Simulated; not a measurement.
# C4GeBN2, a composed functional: a self-consistent calculation at fixed positions

Program: an electronic-structure code (development build), plane waves with its own PAW datasets. The cell is a crystal's, with a point defect. It was generated, and needn't be a real material.

## Input

Lengths are in Å, energies in eV and positions fractional. Keys for the starting density, mixing and convergence are left out.

```yaml
crystal:
  lattice:
    - [3.799169, -0.016987, 0.030877]
    - [-0.017202, 3.850972, -0.029959]
    - [0.03087, -0.029578, 3.821755]
  atoms:
    - { symbol: C, position: [0.508626, 0.251021, 0.254843] }
    - { symbol: C, position: [0.498753, 0.754039, 0.740279] }
    - { symbol: Ge, position: [0.004014, 0.751068, 0.246371] }
    - { symbol: B, position: [0.003719, 0.264106, 0.754724] }
    - { symbol: "N", position: [0.253065, 0.005004, 0.000466] }
    - { symbol: "N", position: [0.742809, 0.001056, 0.507029] }
    - { symbol: C, position: [0.738351, 0.496027, 0.99946] }
    - { symbol: C, position: [0.265038, 0.502763, 0.501164] }
kpoints:
  mp_grid: { grid: [3, 3, 3], shift: [0, 0, 0] }
magnetization:
  spin_polarized: false
scf:
  occupations: { method: cold, width: 0.0178 }
hamiltonian:
  pseudopotentials: { kind: paw }
  xc:
    exchange: pbe
    correlation: pbe
    exx: { coeff: 0.163, omega: 0.271 }
total_charge: -1
basis:
  ecutwfc: 420
```

## Result

The hybrid ran on the mesh above. Its free energy and density were then corrected to a 5×5×5 mesh, by adding the change that a PBE run showed between the two meshes.

- Free energy: -6197.4233 eV per cell, -774.6779 eV per atom (its zero depends on the PAW datasets)
- Valence electrons: 44
- k-points at the start of the run: 14
- Spin: not polarised

Electrons near each atom are the smooth valence density's integral over a sphere (radii in Å: C 1.06, Ge 1.40, B 1.15, N 1.02). The spheres may overlap, only waves up to 11 Å⁻¹ are summed, and the values aren't ionic charges.

| Atom | Electrons |
|---|---|
| C 1 | 4.24 |
| C 2 | 4.24 |
| Ge 3 | 16.19 |
| B 4 | 3.72 |
| N 5 | 5.45 |
| N 6 | 5.44 |
| C 7 | 4.62 |
| C 8 | 4.64 |

Long-wave Fourier components of the smooth valence density, as its integral over the cell times exp(-iG·r), in electrons:

| h k l | d, Å | Re | Im |
|---|---|---|---|
| 0 1 0 | 3.850 | 1.76 | 8.89 |
| 0 0 1 | 3.821 | 0.07 | -8.86 |
| 1 0 0 | 3.799 | 6.46 | -0.17 |
| 0 1 -1 | 2.733 | -6.34 | -0.04 |
| 1 -1 0 | 2.716 | -0.30 | -8.05 |
| 1 0 1 | 2.716 | 0.33 | -9.80 |
| 1 1 0 | 2.692 | 0.39 | 7.95 |
| 0 1 1 | 2.692 | 6.32 | -0.06 |
| 1 0 -1 | 2.672 | 0.76 | 6.08 |
| 1 -1 1 | 2.238 | -11.8 | -8.37 |
| 1 1 1 | 2.202 | 11.4 | -8.35 |
| 1 1 -1 | 2.200 | -11.5 | -7.46 |
| 1 -1 -1 | 2.191 | 11.7 | -8.36 |
| 0 2 0 | 1.925 | -3.40 | 0.10 |

This state isn't known to be the ground state.
